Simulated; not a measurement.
# LaCo2B2, a composed functional +U: a self-consistent calculation at fixed positions

Program: an electronic-structure code (development build), plane waves with its own PAW datasets. The cell is strained, with displaced atoms. It was generated, and needn't be a real material.

## Input

Lengths are in Å, energies in eV and positions fractional. Keys for the starting density, mixing and convergence are left out.

```yaml
crystal:
  lattice:
    - [0.004573, 3.706589, 0.037761]
    - [3.56699, 0.004573, 0.040646]
    - [1.728367, 1.802241, -5.040978]
  atoms:
    - { symbol: La, position: [0.052842, 0.059332, 0.994126] }
    - { symbol: Co, position: [0.705786, 0.243065, 0.457128] }
    - { symbol: Co, position: [0.232313, 0.71913, 0.492143] }
    - { symbol: B, position: [0.380723, 0.402342, 0.215493] }
    - { symbol: B, position: [0.599086, 0.651396, 0.747469] }
kpoints:
  mp_grid: { grid: [5, 5, 4], shift: [0.0, 0.0, 0.0] }
magnetization:
  spin_polarized: false
scf:
  occupations: { method: fermi_dirac }
  lower_state_search: "off"
hamiltonian:
  pseudopotentials: { kind: paw }
  xc: { exchange: { b88: 0.46, pbe: 0.54 }, correlation: pbesol }
  hubbard:
    projectors: all-electron-ortho-atomic
    sites: [{ species: La, l: f, u_eff: 7.86 }]
basis:
  ecutwfc: 420
```

## Result

- Free energy: -16853.9792 eV per cell, -3370.7958 eV per atom (its zero depends on the PAW datasets)
- Energy extrapolated to zero smearing: -16853.9165 eV per cell
- Valence electrons: 51
- k-points at the start of the run: 51
- Spin: not polarised

Electrons near each atom are the smooth valence density's integral over a sphere (radii in Å: La 1.40, Co 1.39, B 1.15). The spheres may overlap, only waves up to 11 Å⁻¹ are summed, and the values aren't ionic charges.

| Atom | Electrons |
|---|---|
| La 1 | 8.40 |
| Co 2 | 16.92 |
| Co 3 | 16.87 |
| B 4 | 2.76 |
| B 5 | 2.64 |

Eigenvalues of the Hubbard occupation matrices (for one spin):

- La 1 4f: 0.01 0.01 0.01 0.01 0.01 0.01 0.01

Long-wave Fourier components of the smooth valence density, as its integral over the cell times exp(-iG·r), in electrons:

| h k l | d, Å | Re | Im |
|---|---|---|---|
| 0 0 1 | 5.078 | -21.9 | -4.47 |
| 1 0 0 | 3.505 | -0.03 | -2.31 |
| 1 0 1 | 3.459 | 7.36 | -0.10 |
| 0 1 0 | 3.389 | 0.24 | -1.65 |
| 0 1 1 | 3.341 | 1.12 | -1.70 |
| 1 1 1 | 2.572 | -16.0 | -12.2 |
| 1 -1 0 | 2.567 | -17.8 | -1.11 |
| 0 0 2 | 2.539 | 22.0 | 6.75 |
| 1 0 -1 | 2.526 | 3.12 | -1.13 |
| 0 1 -1 | 2.484 | 7.78 | -1.61 |
| 1 0 2 | 2.474 | -2.15 | -3.65 |
| 0 1 2 | 2.428 | 6.32 | 0.68 |
| 1 1 0 | 2.324 | 22.4 | 5.21 |
| 1 -1 1 | 2.293 | 22.2 | 4.96 |

This state isn't known to be the ground state.
